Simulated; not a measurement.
# Pt3Sn2Pr2, PBE +U: a self-consistent calculation at fixed positions

Program: an electronic-structure code (development build), plane waves with its own PAW datasets. The cell is a known structure type with other elements put in, at an estimated volume. It was generated, and needn't be a real material.

## Input

Lengths are in Å, energies in eV and positions fractional. Keys for the starting density, mixing and convergence are left out.

```yaml
crystal:
  lattice:
    - [3.09059581, 1.78435693, 4.91906932]
    - [-3.09059581, 1.78435693, 4.91906932]
    - [0.0, -3.56871385, 4.91906932]
  atoms:
    - { symbol: Pt, position: [0.0, 0.0, 0.5] }
    - { symbol: Pt, position: [0.5, 0.0, 0.0] }
    - { symbol: Pt, position: [0.0, 0.5, 0.0] }
    - { symbol: Sn, position: [0.24013, 0.24013, 0.24013] }
    - { symbol: Sn, position: [0.75987, 0.75987, 0.75987] }
    - { symbol: Pr, position: [0.0, 0.0, 0.0], spin: 2.0 }
    - { symbol: Pr, position: [0.5, 0.5, 0.5], spin: 2.0 }
kpoints:
  mp_grid: { grid: [4, 4, 4], shift: [0.0, 0.0, 0.0] }
magnetization:
  spin_polarized: true
scf:
  occupations: { method: fermi_dirac, width: 0.0338 }
hamiltonian:
  pseudopotentials: { kind: paw }
  xc: pbe
  hubbard:
    projectors: all-electron-ortho-atomic
    sites: [{ species: Pr, l: f, u: 7.33, j: 0.52 }]
basis:
  ecutwfc: 420
```

## Result

- Free energy: -63472.6111 eV per cell, -9067.5159 eV per atom (its zero depends on the PAW datasets)
- Energy extrapolated to zero smearing: -63472.6022 eV per cell
- Valence electrons: 108
- k-points at the start of the run: 36 (the crystal's symmetry wasn't imposed)
- Spin: collinear
- Total spin moment of the cell: about 4.3 μB

Electrons near each atom are the smooth valence density's integral over a sphere (radii in Å: Pt 1.40, Sn 1.40, Pr 1.40). The spheres may overlap, only waves up to 11 Å⁻¹ are summed, and the values aren't ionic charges. The spin moments are the program's own, from other spheres that don't overlap.

| Atom | Electrons | Spin moment, μB |
|---|---|---|
| Pt 1 | 18.04 | 0.00 |
| Pt 2 | 18.04 | -0.01 |
| Pt 3 | 18.04 | 0.00 |
| Sn 4 | 14.24 | 0.00 |
| Sn 5 | 14.24 | 0.00 |
| Pr 6 | 10.38 | 2.02 |
| Pr 7 | 10.31 | 2.03 |

Long-wave Fourier components of the smooth valence density, as its integral over the cell times exp(-iG·r), in electrons:

| h k l | d, Å | Re | Im |
|---|---|---|---|
| 0 0 1 | 5.032 | 16.4 | 0.00 |
| 1 0 0 | 5.032 | 16.4 | 0.00 |
| 0 1 0 | 5.032 | 16.4 | 0.00 |
| 1 1 1 | 4.919 | -48.6 | 0.00 |
| 1 1 0 | 4.333 | -18.4 | 0.00 |
| 0 1 1 | 4.333 | -18.4 | 0.00 |
| 1 0 1 | 4.333 | -18.4 | 0.00 |
| 0 1 -1 | 3.091 | 16.9 | 0.00 |
| 1 0 -1 | 3.091 | 16.9 | 0.00 |
| 1 -1 0 | 3.091 | 16.9 | 0.00 |
| 1 1 2 | 3.038 | 16.2 | 0.00 |
| 2 1 1 | 3.038 | 16.2 | 0.00 |
| 1 2 1 | 3.038 | 16.2 | 0.00 |
| 1 1 -1 | 2.634 | -27.6 | 0.00 |

This state isn't known to be the ground state. An open f shell has many self-consistent states, and a run often ends in a higher one.
